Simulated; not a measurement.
# Cs2FeF6Na, a composed functional: a self-consistent calculation at fixed positions

Program: an electronic-structure code (development build), plane waves with its own PAW datasets. The cell is strained, with displaced atoms. It was generated, and needn't be a real material.

## Input

Lengths are in Å, energies in eV and positions fractional. Keys for the starting density, mixing and convergence are left out.

```yaml
crystal:
  lattice:
    - [-0.029099, 4.414269, 4.350397]
    - [4.218649, 0.054834, 4.266465]
    - [4.292994, 4.404682, -0.019511]
  atoms:
    - { symbol: Cs, position: [0.237526, 0.276256, 0.22852] }
    - { symbol: Cs, position: [0.751291, 0.756541, 0.731791] }
    - { symbol: Fe, position: [0.980083, 0.022852, 0.994887] }
    - { symbol: F, position: [0.776077, 0.222103, 0.229723] }
    - { symbol: F, position: [0.204921, 0.777525, 0.23837] }
    - { symbol: F, position: [0.250305, 0.775977, 0.777] }
    - { symbol: F, position: [0.777799, 0.215073, 0.774869] }
    - { symbol: F, position: [0.235157, 0.212324, 0.766368] }
    - { symbol: F, position: [0.771161, 0.779555, 0.229077] }
    - { symbol: Na, position: [0.485579, 0.481535, 0.528907] }
kpoints:
  mp_grid: { grid: [4, 4, 4], shift: [0.0, 0.5, 0.5] }
magnetization:
  spin_polarized: false
scf:
  occupations: { method: fermi_dirac }
  lower_state_search: "off"
hamiltonian:
  pseudopotentials: { kind: paw }
  xc: { exchange: pbe, correlation: lda }
basis:
  ecutwfc: 420
```

## Result

- Free energy: -22389.0010 eV per cell, -2238.9001 eV per atom (its zero depends on the PAW datasets)
- Energy extrapolated to zero smearing: -22388.8668 eV per cell
- Valence electrons: 85
- k-points at the start of the run: 32
- Spin: not polarised

Electrons near each atom are the smooth valence density's integral over a sphere (radii in Å: Cs 1.40, Fe 1.40, F 0.96, Na 1.40). The spheres may overlap, only waves up to 11 Å⁻¹ are summed, and the values aren't ionic charges.

| Atom | Electrons |
|---|---|
| Cs 1 | 6.75 |
| Cs 2 | 6.75 |
| Fe 3 | 16.30 |
| F 4 | 6.73 |
| F 5 | 6.70 |
| F 6 | 6.71 |
| F 7 | 6.74 |
| F 8 | 6.72 |
| F 9 | 6.71 |
| Na 10 | 8.30 |

Long-wave Fourier components of the smooth valence density, as the integral over the cell of the density times exp(-iG·r), in electrons:

| h k l | d, Å | Re | Im |
|---|---|---|---|
| 1 0 0 | 5.039 | 11.8 | 0.99 |
| 0 0 1 | 5.025 | 11.1 | 1.75 |
| 1 1 1 | 4.992 | 13.7 | -0.19 |
| 0 1 0 | 4.909 | 12.5 | -2.53 |
| 1 0 1 | 4.381 | 23.5 | -1.80 |
| 1 1 0 | 4.317 | 23.3 | 1.93 |
| 0 1 1 | 4.269 | 23.4 | -1.72 |
| 2 1 1 | 3.098 | 14.2 | 0.01 |
| 1 1 2 | 3.074 | 14.3 | 2.29 |
| 1 0 -1 | 3.073 | 13.4 | 4.42 |
| 0 1 -1 | 3.052 | 13.6 | -1.91 |
| 1 -1 0 | 3.042 | 13.9 | 3.83 |
| 1 2 1 | 2.999 | 14.5 | 0.33 |
| 2 1 2 | 2.645 | 4.45 | 1.44 |

This state isn't known to be the ground state. Spin polarisation was switched off, and a magnetic state may lie much lower.
